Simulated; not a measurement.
# Rb2H2, a composed functional: a self-consistent calculation at fixed positions

Program: an electronic-structure code (development build), plane waves with its own PAW datasets. The cell is strained, with displaced atoms. It was generated, and needn't be a real material.

## Input

Lengths are in Å, energies in eV and positions fractional. Keys for the starting density, mixing and convergence are left out.

```yaml
crystal:
  lattice:
    - [-3.053185, 0.032308, 2.911105]
    - [3.075413, -0.078059, 2.933334]
    - [-0.110367, 5.885292, -0.045751]
  atoms:
    - { symbol: Rb, position: [0.02651, 0.986602, 0.987507] }
    - { symbol: Rb, position: [0.524973, 0.522622, 0.477329] }
    - { symbol: H, position: [0.973447, 0.022394, 0.478478] }
    - { symbol: H, position: [0.464967, 0.499212, 0.020434] }
kpoints:
  mp_grid: { grid: [3, 3, 2], shift: [0, 0, 0] }
magnetization:
  spin_polarized: false
scf:
  occupations: { method: gaussian, width: 0.221 }
hamiltonian:
  pseudopotentials: { kind: paw }
  xc:
    exchange: pbe
    correlation: pbe
    exx: { coeff: 0.207, omega: 0.208 }
basis:
  ecutwfc: 420
```

## Result

The hybrid ran on the mesh above. Its free energy and density were then corrected to a 4×4×3 mesh, by adding the change that a PBE run showed between the two meshes.

- Free energy: -6571.1921 eV per cell, -1642.7980 eV per atom (its zero depends on the PAW datasets)
- Valence electrons: 20
- k-points at the start of the run: 10
- Spin: not polarised

Electrons near each atom are the smooth valence density's integral over a sphere (radii in Å: Rb 1.40, H 0.66). The spheres may overlap, only waves up to 11 Å⁻¹ are summed, and the values aren't ionic charges.

| Atom | Electrons |
|---|---|
| Rb 1 | 7.47 |
| Rb 2 | 7.47 |
| H 3 | 0.61 |
| H 4 | 0.61 |

Long-wave Fourier components of the smooth valence density, as its integral over the cell times exp(-iG·r), in electrons:

| h k l | d, Å | Re | Im |
|---|---|---|---|
| 0 0 1 | 5.882 | 0.05 | -0.75 |
| 0 1 0 | 4.243 | 0.02 | 1.16 |
| 1 0 0 | 4.213 | 0.00 | -0.11 |
| 0 1 -1 | 3.502 | 7.83 | -1.22 |
| 1 0 1 | 3.448 | 7.89 | -0.87 |
| 1 0 -1 | 3.403 | 7.47 | -2.94 |
| 0 1 1 | 3.383 | 7.66 | 0.90 |
| 1 -1 0 | 3.063 | 10.2 | -0.67 |
| 0 0 2 | 2.941 | 9.62 | 1.80 |
| 1 1 0 | 2.922 | 9.59 | -1.32 |
| 1 -1 1 | 2.758 | 0.05 | -1.35 |
| 1 -1 -1 | 2.677 | -0.18 | -0.50 |
| 1 1 -1 | 2.633 | 0.24 | 1.23 |
| 1 1 1 | 2.601 | 0.05 | 0.50 |

This state isn't known to be the ground state.
